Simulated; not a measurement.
# Ir3B2, HSE06: a self-consistent calculation at fixed positions

Program: an electronic-structure code (development build), plane waves with its own PAW datasets. The cell is a crystal's, with a point defect. It was generated, and needn't be a real material.

## Input

Lengths are in Å, energies in eV and positions fractional. Keys for the starting density, mixing and convergence are left out.

```yaml
crystal:
  lattice:
    - [2.596377, 4.645791, -0.026752]
    - [-2.684028, 4.696397, -0.0463]
    - [0.011588, -0.025001, 3.04946]
  atoms:
    - { symbol: Ir, position: [0.484124, 0.45356, 0.500373] }
    - { symbol: Ir, position: [0.489426, 0.015943, 0.522441] }
    - { symbol: Ir, position: [0.994017, 0.50442, 0.501852] }
    - { symbol: B, position: [0.336061, 0.317747, 0.009426] }
    - { symbol: B, position: [0.686433, 0.649337, 0.975784] }
kpoints:
  mp_grid: { grid: [2, 2, 4], shift: [0, 0, 0] }
magnetization:
  spin_polarized: false
scf:
  occupations: { method: fermi_dirac }
hamiltonian:
  pseudopotentials: { kind: paw }
  xc: hse06
basis:
  ecutwfc: 420
```

## Result

The hybrid ran on the mesh above. Its free energy and density were then corrected to a 4×4×6 mesh, by adding the change that a PBE run showed between the two meshes.

- Free energy: -36120.0495 eV per cell, -7224.0099 eV per atom (its zero depends on the PAW datasets)
- Valence electrons: 57
- k-points at the start of the run: 12
- Spin: not polarised

Electrons near each atom are the smooth valence density's integral over a sphere (radii in Å: Ir 1.40, B 1.15). The spheres may overlap, only waves up to 11 Å⁻¹ are summed, and the values aren't ionic charges.

| Atom | Electrons |
|---|---|
| Ir 1 | 16.51 |
| Ir 2 | 16.50 |
| Ir 3 | 16.50 |
| B 4 | 3.75 |
| B 5 | 3.11 |

Long-wave Fourier components of the smooth valence density, as its integral over the cell times exp(-iG·r), in electrons:

| h k l | d, Å | Re | Im |
|---|---|---|---|
| 1 1 0 | 4.670 | -16.6 | 5.43 |
| 0 1 0 | 4.634 | -14.8 | -5.09 |
| 1 0 0 | 4.559 | -14.9 | -1.63 |
| 0 0 1 | 3.049 | -27.4 | 1.73 |
| 1 2 0 | 2.704 | -4.72 | -4.32 |
| 2 1 0 | 2.660 | -5.60 | -4.57 |
| 1 -1 0 | 2.640 | -6.64 | -4.11 |
| 1 1 -1 | 2.572 | 7.67 | -2.11 |
| 0 1 -1 | 2.564 | 7.17 | 1.88 |
| 1 0 -1 | 2.536 | 7.34 | 2.19 |
| 1 1 1 | 2.535 | 7.86 | -4.72 |
| 1 0 1 | 2.533 | 7.06 | -0.04 |
| 0 1 1 | 2.531 | 6.92 | 3.83 |
| 2 2 0 | 2.335 | 19.0 | 4.94 |

This state isn't known to be the ground state.
